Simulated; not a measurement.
# N8Ge6, a composed functional: a self-consistent calculation at fixed positions

Program: an electronic-structure code (development build), plane waves with its own PAW datasets. The cell is a slab in vacuum. It was generated, and needn't be a real material.

## Input

Lengths are in Å, energies in eV and positions fractional. Keys for the starting density, mixing and convergence are left out.

```yaml
crystal:
  lattice:
    - [6.042356, 0.0, 0.0]
    - [-1.994162, 5.597395, 0.0]
    - [0.0, 0.0, 16.951316]
  atoms:
    - { symbol: "N", position: [0.403139, 0.356557, 0.216659] }
    - { symbol: "N", position: [0.541977, 0.581328, 0.054407] }
    - { symbol: "N", position: [0.631716, 0.12422, 0.040821] }
    - { symbol: "N", position: [0.877488, 0.27501, 0.195633] }
    - { symbol: "N", position: [0.047527, 0.597667, 0.043852] }
    - { symbol: "N", position: [0.126293, 0.115434, 0.068969] }
    - { symbol: "N", position: [0.855024, 0.769235, 0.193253] }
    - { symbol: "N", position: [0.385446, 0.837775, 0.171731] }
    - { symbol: Ge, position: [0.41444, 0.294664, 0.021208] }
    - { symbol: Ge, position: [0.919028, 0.274431, 0.094383] }
    - { symbol: Ge, position: [0.545265, 0.135396, 0.231661] }
    - { symbol: Ge, position: [0.553672, 0.636284, 0.158166] }
    - { symbol: Ge, position: [0.108674, 0.8477, 0.128157] }
    - { symbol: Ge, position: [0.11588, 0.310878, 0.264885] }
kpoints:
  mp_grid: { grid: [3, 3, 1], shift: [0.5, 0.5, 0.0] }
magnetization:
  spin_polarized: false
scf:
  occupations: { method: fermi_dirac }
  lower_state_search: "off"
hamiltonian:
  pseudopotentials: { kind: paw }
  xc: { exchange: rpbe, correlation: pbe }
basis:
  ecutwfc: 420
```

## Result

- Free energy: -28876.6650 eV per cell, -2062.6189 eV per atom (its zero depends on the PAW datasets)
- Energy extrapolated to zero smearing: -28876.5237 eV per cell
- Valence electrons: 124
- k-points at the start of the run: 5
- Spin: not polarised

Electrons near each atom are the smooth valence density's integral over a sphere (radii in Å: N 1.02, Ge 1.40). The spheres may overlap, only waves up to 11 Å⁻¹ are summed, and the values aren't ionic charges.

| Atom | Electrons |
|---|---|
| N 1 | 5.10 |
| N 2 | 4.97 |
| N 3 | 4.68 |
| N 4 | 5.13 |
| N 5 | 4.53 |
| N 6 | 5.04 |
| N 7 | 4.90 |
| N 8 | 5.00 |
| Ge 9 | 13.81 |
| Ge 10 | 14.21 |
| Ge 11 | 13.41 |
| Ge 12 | 14.38 |
| Ge 13 | 14.05 |
| Ge 14 | 13.39 |

Long-wave Fourier components of the smooth valence density, as its integral over the cell times exp(-iG·r), in electrons:

| h k l | d, Å | Re | Im |
|---|---|---|---|
| 0 0 1 | 16.951 | 67.9 | -83.1 |
| 0 0 2 | 8.476 | -13.1 | -64.8 |
| 1 0 0 | 5.692 | -5.27 | -7.32 |
| 0 0 3 | 5.650 | -18.1 | -9.57 |
| 0 1 0 | 5.597 | -4.35 | -25.8 |
| 1 0 1 | 5.396 | -7.37 | -1.14 |
| 1 0 -1 | 5.396 | -0.21 | -3.93 |
| 0 1 1 | 5.315 | -17.7 | -8.68 |
| 0 1 -1 | 5.315 | 10.7 | -9.97 |
| 1 -1 0 | 4.896 | 5.18 | 0.24 |
| 1 0 2 | 4.725 | 2.88 | -2.30 |
| 1 0 -2 | 4.725 | -1.25 | 0.43 |
| 1 -1 1 | 4.704 | 9.99 | -7.79 |
| 1 -1 -1 | 4.704 | -0.80 | -5.78 |

This state isn't known to be the ground state.
